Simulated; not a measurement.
# K2Sn2Sb, PBE: a self-consistent calculation at fixed positions

Program: an electronic-structure code (development build), plane waves with its own PAW datasets. The cell is a crystal's, with a point defect. It was generated, and needn't be a real material.

## Input

Lengths are in Å, energies in eV and positions fractional. Keys for the starting density, mixing and convergence are left out.

```yaml
crystal:
  lattice:
    - [2.10356, 3.712543, 0.046961]
    - [-2.142203, 3.734854, -0.014769]
    - [0.18648, 0.056146, 13.28823]
  atoms:
    - { symbol: K, position: [0.355348, 0.345406, 0.685403] }
    - { symbol: K, position: [0.672619, 0.675964, 0.197238] }
    - { symbol: Sn, position: [0.014423, 0.982836, 0.990309] }
    - { symbol: Sn, position: [0.946026, 0.041113, 0.494763] }
    - { symbol: Sb, position: [0.612775, 0.725202, 0.905507] }
kpoints:
  mp_grid: { grid: [5, 5, 2], shift: [0.5, 0.0, 0.0] }
magnetization:
  spin_polarized: false
scf:
  occupations: { method: fermi_dirac }
  lower_state_search: "off"
hamiltonian:
  pseudopotentials: { kind: paw }
  xc: pbe
basis:
  ecutwfc: 420
```

## Result

- Free energy: -21607.5761 eV per cell, -4321.5152 eV per atom (its zero depends on the PAW datasets)
- Energy extrapolated to zero smearing: -21607.5297 eV per cell
- Valence electrons: 61
- k-points at the start of the run: 26
- Spin: not polarised

Electrons near each atom are the smooth valence density's integral over a sphere (radii in Å: K 1.40, Sn 1.40, Sb 1.40). The spheres may overlap, only waves up to 11 Å⁻¹ are summed, and the values aren't ionic charges.

| Atom | Electrons |
|---|---|
| K 1 | 7.84 |
| K 2 | 7.81 |
| Sn 3 | 12.44 |
| Sn 4 | 12.00 |
| Sb 5 | 13.33 |

Long-wave Fourier components of the smooth valence density, as its integral over the cell times exp(-iG·r), in electrons:

| h k l | d, Å | Re | Im |
|---|---|---|---|
| 0 0 1 | 13.284 | 11.4 | 8.29 |
| 0 0 2 | 6.642 | 18.2 | 4.30 |
| 0 0 3 | 4.428 | -1.84 | 13.2 |
| 1 1 0 | 3.723 | 8.47 | -7.20 |
| 0 1 0 | 3.704 | 11.2 | 9.30 |
| 1 0 0 | 3.671 | 4.19 | 9.70 |
| 1 1 1 | 3.594 | -9.34 | -12.8 |
| 0 1 -1 | 3.587 | -4.02 | 16.5 |
| 1 1 -1 | 3.577 | -0.06 | -10.2 |
| 1 0 1 | 3.565 | 0.21 | 0.27 |
| 0 1 1 | 3.549 | 2.97 | 13.9 |
| 1 0 -1 | 3.512 | -10.6 | 9.80 |
| 0 0 4 | 3.321 | 11.1 | 20.4 |
| 0 1 -2 | 3.264 | 29.4 | -2.35 |

This state isn't known to be the ground state.
